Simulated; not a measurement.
# Ba2Br2F2, PBE: a self-consistent calculation at fixed positions

Program: an electronic-structure code (development build), plane waves with its own PAW datasets. The cell is a slab in vacuum. It was generated, and needn't be a real material.

## Input

Lengths are in Å, energies in eV and positions fractional. Keys for the starting density, mixing and convergence are left out.

```yaml
crystal:
  lattice:
    - [4.441855, 0.0, 0.0]
    - [0.000539, 4.596686, 0.0]
    - [0.0, 0.0, 19.65172366]
  atoms:
    - { symbol: Ba, position: [0.246042, 0.198342, 0.57025293] }
    - { symbol: Ba, position: [0.760763, 0.741164, 0.42206782] }
    - { symbol: Br, position: [0.241045, 0.231606, 0.36389501] }
    - { symbol: Br, position: [0.737875, 0.684562, 0.63610499] }
    - { symbol: F, position: [0.758707, 0.243221, 0.4871025] }
    - { symbol: F, position: [0.238263, 0.754589, 0.49499729] }
kpoints:
  mp_grid: { grid: [4, 4, 1], shift: [0.5, 0.5, 0.0] }
magnetization:
  spin_polarized: false
scf:
  occupations: { method: fermi_dirac }
hamiltonian:
  pseudopotentials: { kind: paw }
  xc: pbe
basis:
  ecutwfc: 420
```

## Result

- Free energy: -19094.8808 eV per cell, -3182.4801 eV per atom (its zero depends on the PAW datasets)
- Energy extrapolated to zero smearing: -19094.8808 eV per cell
- Valence electrons: 48
- k-points at the start of the run: 8
- Spin: not polarised

Electrons near each atom are the smooth valence density's integral over a sphere (radii in Å: Ba 1.40, Br 1.40, F 0.96). The spheres may overlap, only waves up to 11 Å⁻¹ are summed, and the values aren't ionic charges.

| Atom | Electrons |
|---|---|
| Ba 1 | 7.32 |
| Ba 2 | 7.35 |
| Br 3 | 6.11 |
| Br 4 | 6.09 |
| F 5 | 6.70 |
| F 6 | 6.71 |

Long-wave Fourier components of the smooth valence density, as the integral over the cell of the density times exp(-iG·r), in electrons:

| h k l | d, Å | Re | Im |
|---|---|---|---|
| 0 0 1 | 19.652 | -40.2 | -1.22 |
| 0 0 2 | 9.826 | 22.3 | 2.10 |
| 0 0 3 | 6.551 | -6.05 | -2.51 |
| 0 0 4 | 4.913 | -0.79 | 2.58 |
| 0 1 0 | 4.597 | 0.60 | -0.09 |
| 0 1 1 | 4.476 | -3.27 | -0.92 |
| 0 1 -1 | 4.476 | 1.41 | 1.08 |
| 1 0 0 | 4.442 | 1.26 | 0.00 |
| 1 0 1 | 4.333 | -3.04 | -0.51 |
| 1 0 -1 | 4.333 | 0.60 | 0.77 |
| 0 1 2 | 4.164 | 2.41 | 0.72 |
| 0 1 -2 | 4.164 | 0.70 | -0.93 |
| 1 0 2 | 4.048 | 0.87 | 0.42 |
| 1 0 -2 | 4.048 | 1.33 | -1.31 |

This state isn't known to be the ground state.
